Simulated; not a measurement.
# La3Ge4Tm4, PBEsol: a self-consistent calculation at fixed positions

Program: an electronic-structure code (development build), plane waves with its own PAW datasets. The cell is disordered. It was generated, and needn't be a real material.

## Input

Lengths are in Å, energies in eV and positions fractional. Keys for the starting density, mixing and convergence are left out.

```yaml
crystal:
  lattice:
    - [5.971588, 0.648132, 0.691686]
    - [-3.597616, 7.279621, -0.468592]
    - [-0.398755, -0.755841, 6.207183]
  atoms:
    - { symbol: La, position: [0.899443, 0.230476, 0.1762] }
    - { symbol: La, position: [0.714671, 0.82447, 0.850342] }
    - { symbol: La, position: [0.437101, 0.327363, 0.407633] }
    - { symbol: Ge, position: [0.616192, 0.878696, 0.29759] }
    - { symbol: Ge, position: [0.775746, 0.644513, 0.287268] }
    - { symbol: Ge, position: [0.188051, 0.782413, 0.351431] }
    - { symbol: Ge, position: [0.457847, 0.022756, 0.580708] }
    - { symbol: Tm, position: [0.644558, 0.420208, 0.897932] }
    - { symbol: Tm, position: [0.942588, 0.19346, 0.665173] }
    - { symbol: Tm, position: [0.268316, 0.032369, 0.986111] }
    - { symbol: Tm, position: [0.167895, 0.608958, 0.707563] }
kpoints:
  mp_grid: { grid: [3, 3, 3], shift: [0.0, 0.0, 0.0] }
magnetization:
  spin_polarized: false
scf:
  occupations: { method: cold, width: 0.0261 }
  lower_state_search: "off"
hamiltonian:
  pseudopotentials: { kind: paw }
  xc: pbesol
basis:
  ecutwfc: 420
```

## Result

- Free energy: -86677.7626 eV per cell, -7879.7966 eV per atom (its zero depends on the PAW datasets)
- Energy extrapolated to zero smearing: -86677.7682 eV per cell
- Valence electrons: 181
- k-points at the start of the run: 14
- Spin: not polarised

Electrons near each atom are the smooth valence density's integral over a sphere (radii in Å: La 1.40, Ge 1.40, Tm 1.40). The spheres may overlap, only waves up to 11 Å⁻¹ are summed, and the values aren't ionic charges.

| Atom | Electrons |
|---|---|
| La 1 | 8.44 |
| La 2 | 8.40 |
| La 3 | 8.42 |
| Ge 4 | 13.23 |
| Ge 5 | 13.09 |
| Ge 6 | 13.11 |
| Ge 7 | 13.26 |
| Tm 8 | 21.03 |
| Tm 9 | 21.11 |
| Tm 10 | 21.02 |
| Tm 11 | 20.97 |

Long-wave Fourier components of the smooth valence density, as its integral over the cell times exp(-iG·r), in electrons:

| h k l | d, Å | Re | Im |
|---|---|---|---|
| 0 1 0 | 7.560 | 11.0 | 0.01 |
| 0 0 1 | 6.206 | -2.35 | 18.1 |
| 1 0 0 | 5.669 | -3.09 | 0.75 |
| 1 -1 0 | 5.549 | -19.7 | -14.2 |
| 0 1 -1 | 5.142 | -23.3 | 1.37 |
| 0 1 1 | 4.513 | 20.3 | -20.2 |
| 1 -1 1 | 4.327 | 8.69 | -44.8 |
| 1 0 -1 | 4.208 | -18.0 | -6.01 |
| 1 0 1 | 4.163 | 3.92 | 17.3 |
| 1 -1 -1 | 3.970 | 29.3 | -14.4 |
| 1 1 0 | 3.930 | 3.76 | -22.1 |
| 1 -2 0 | 3.812 | -8.83 | 22.0 |
| 0 2 0 | 3.780 | 2.38 | -11.7 |
| 1 -2 1 | 3.448 | 25.5 | 2.77 |

This state isn't known to be the ground state.
